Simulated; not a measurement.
# O, r2SCAN: a self-consistent calculation at fixed positions

Program: an electronic-structure code (development build), plane waves with its own PAW datasets. The system is an isolated atom, molecule or cluster in a periodic box.

## Input

Lengths are in Å, energies in eV and positions fractional. Keys for the starting density, mixing and convergence are left out.

```yaml
crystal:
  lattice:
    - [9.116581, 0.0, 0.0]
    - [0.0, 9.790003, 0.0]
    - [0.0, 0.0, 9.370169]
  atoms:
    - { symbol: O, position: [0.006603, 0.047818, 0.486883] }
kpoints:
  mp_grid: { grid: [1, 1, 1], shift: [0.0, 0.0, 0.0] }
magnetization:
  spin_polarized: false
scf:
  occupations: { method: fermi_dirac }
  lower_state_search: "off"
hamiltonian:
  pseudopotentials: { kind: paw }
  xc: r2scan
basis:
  ecutwfc: 500
```

## Result

- Free energy: -560.6442 eV per cell, -560.6442 eV per atom (its zero depends on the PAW datasets)
- Energy extrapolated to zero smearing: -560.4532 eV per cell
- Valence electrons: 6
- k-points at the start of the run: 1
- Spin: not polarised

Electrons near each atom are the smooth valence density's integral over a sphere (radii in Å: O 0.95). The spheres may overlap, only waves up to 11 Å⁻¹ are summed, and the values aren't ionic charges.

| Atom | Electrons |
|---|---|
| O 1 | 5.02 |

Long-wave Fourier components of the smooth valence density, as its integral over the cell times exp(-iG·r), in electrons:

| h k l | d, Å | Re | Im |
|---|---|---|---|
| 0 1 0 | 9.790 | 5.52 | -1.71 |
| 0 0 1 | 9.370 | -5.75 | -0.47 |
| 1 0 0 | 9.117 | 5.75 | -0.24 |
| 0 1 1 | 6.769 | -5.43 | 1.20 |
| 0 1 -1 | 6.769 | -5.16 | 2.08 |
| 1 1 0 | 6.672 | 5.23 | -1.86 |
| 1 -1 0 | 6.672 | 5.37 | 1.42 |
| 1 0 1 | 6.534 | -5.52 | -0.23 |
| 1 0 -1 | 6.534 | -5.49 | 0.68 |
| 1 1 1 | 5.435 | -5.16 | 1.37 |
| 1 1 -1 | 5.435 | -4.87 | 2.20 |
| 1 -1 1 | 5.435 | -5.03 | -1.79 |
| 1 -1 -1 | 5.435 | -5.26 | -0.94 |
| 0 2 0 | 4.895 | 4.29 | -2.94 |

This state isn't known to be the ground state.
